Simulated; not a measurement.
# Ti2I2, a composed functional: a self-consistent calculation at fixed positions

Program: an electronic-structure code (development build), plane waves with its own PAW datasets. The cell is a known structure type with other elements put in, at an estimated volume. It was generated, and needn't be a real material.

## Input

Lengths are in Å, energies in eV and positions fractional. Keys for the starting density, mixing and convergence are left out.

```yaml
crystal:
  lattice:
    - [4.40409091, 0.0, 0.0]
    - [-2.20204495, 3.81405545, 0.0]
    - [0.0, 0.0, 7.24478054]
  atoms:
    - { symbol: Ti, position: [0.33333, 0.66667, 0.0] }
    - { symbol: Ti, position: [0.66666, 0.33333, 0.5] }
    - { symbol: I, position: [0.33333, 0.66667, 0.385] }
    - { symbol: I, position: [0.66666, 0.33333, 0.885] }
kpoints:
  mp_grid: { grid: [5, 5, 3], shift: [0.0, 0.0, 0.5] }
magnetization:
  spin_polarized: false
scf:
  occupations: { method: fermi_dirac }
  lower_state_search: "off"
hamiltonian:
  pseudopotentials: { kind: paw }
  xc: { exchange: r2scan, correlation: pbe }
basis:
  ecutwfc: 500
```

## Result

- Free energy: -20061.3821 eV per cell, -5015.3455 eV per atom (its zero depends on the PAW datasets)
- Energy extrapolated to zero smearing: -20061.2279 eV per cell
- Valence electrons: 58
- k-points at the start of the run: 10
- Spin: not polarised

Electrons near each atom are the smooth valence density's integral over a sphere (radii in Å: Ti 1.40, I 1.40). The spheres may overlap, only waves up to 11 Å⁻¹ are summed, and the values aren't ionic charges.

| Atom | Electrons |
|---|---|
| Ti 1 | 10.82 |
| Ti 2 | 10.82 |
| I 3 | 15.27 |
| I 4 | 15.27 |

Long-wave Fourier components of the smooth valence density, as its integral over the cell times exp(-iG·r), in electrons:

| h k l | d, Å | Re | Im |
|---|---|---|---|
| 0 1 0 | 3.814 | -20.5 | 0.00 |
| 1 0 0 | 3.814 | -20.5 | 0.00 |
| 1 -1 0 | 3.814 | -20.5 | 0.00 |
| 0 0 2 | 3.622 | 19.5 | 23.0 |
| 0 1 1 | 3.375 | 12.7 | -0.62 |
| 0 1 -1 | 3.375 | -12.7 | -0.62 |
| 1 0 1 | 3.375 | -12.7 | 0.62 |
| 1 0 -1 | 3.375 | 12.7 | 0.62 |
| 1 -1 1 | 3.375 | 12.7 | -0.62 |
| 1 -1 -1 | 3.375 | -12.7 | -0.62 |
| 0 1 2 | 2.627 | -7.67 | -8.86 |
| 0 1 -2 | 2.627 | -7.67 | 8.86 |
| 1 0 2 | 2.627 | -7.67 | -8.86 |
| 1 0 -2 | 2.627 | -7.67 | 8.86 |

This state isn't known to be the ground state.
